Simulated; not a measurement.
# Se4Cm2, r2SCAN: a self-consistent calculation at fixed positions

Program: an electronic-structure code (development build), plane waves with its own PAW datasets. The cell is strained, with displaced atoms. It was generated, and needn't be a real material.

## Input

Lengths are in Å, energies in eV and positions fractional. Keys for the starting density, mixing and convergence are left out.

```yaml
crystal:
  lattice:
    - [4.167409, -0.004893, -0.003023]
    - [-0.004893, 4.130332, -0.012474]
    - [-0.006176, -0.025487, 8.518001]
  atoms:
    - { symbol: Se, position: [0.998343, 0.019019, 0.990513] }
    - { symbol: Se, position: [0.518597, 0.491069, 0.00707] }
    - { symbol: Se, position: [0.487389, 0.000836, 0.634154] }
    - { symbol: Se, position: [0.002214, 0.498983, 0.369663] }
    - { symbol: Cm, position: [0.499925, 0.004363, 0.272683] }
    - { symbol: Cm, position: [0.999758, 0.503526, 0.72026] }
kpoints:
  mp_grid: { grid: [4, 4, 2], shift: [0.5, 0.5, 0.0] }
magnetization:
  spin_polarized: false
scf:
  occupations: { method: fermi_dirac }
  lower_state_search: standard
hamiltonian:
  pseudopotentials: { kind: paw }
  xc: r2scan
basis:
  ecutwfc: 500
```

## Result

- Free energy: -54309.9591 eV per cell, -9051.6598 eV per atom (its zero depends on the PAW datasets)
- Energy extrapolated to zero smearing: -54309.7895 eV per cell
- Valence electrons: 100
- k-points at the start of the run: 16
- Spin: not polarised

Electrons near each atom are the smooth valence density's integral over a sphere (radii in Å: Se 1.40, Cm 1.40). The spheres may overlap, only waves up to 11 Å⁻¹ are summed, and the values aren't ionic charges.

| Atom | Electrons |
|---|---|
| Se 1 | 14.90 |
| Se 2 | 14.91 |
| Se 3 | 15.11 |
| Se 4 | 15.10 |
| Cm 5 | 15.39 |
| Cm 6 | 15.39 |

Long-wave Fourier components of the smooth valence density, as its integral over the cell times exp(-iG·r), in electrons:

| h k l | d, Å | Re | Im |
|---|---|---|---|
| 0 0 1 | 8.518 | 4.37 | 0.36 |
| 0 0 2 | 4.259 | -0.63 | -0.62 |
| 1 0 0 | 4.167 | 0.13 | 0.43 |
| 0 1 0 | 4.130 | -0.07 | -2.46 |
| 1 0 -1 | 3.745 | -1.32 | -3.58 |
| 1 0 1 | 3.741 | -0.04 | 8.21 |
| 0 1 -1 | 3.725 | 1.17 | 1.25 |
| 0 1 1 | 3.708 | 0.13 | -5.29 |
| 1 0 -2 | 2.981 | 1.44 | -16.3 |
| 1 0 2 | 2.977 | 0.22 | 19.2 |
| 0 1 -2 | 2.974 | -1.15 | 11.5 |
| 0 1 2 | 2.956 | -0.62 | -15.1 |
| 1 -1 0 | 2.937 | -19.1 | -1.64 |
| 1 1 0 | 2.930 | -18.9 | -2.09 |

This state isn't known to be the ground state.
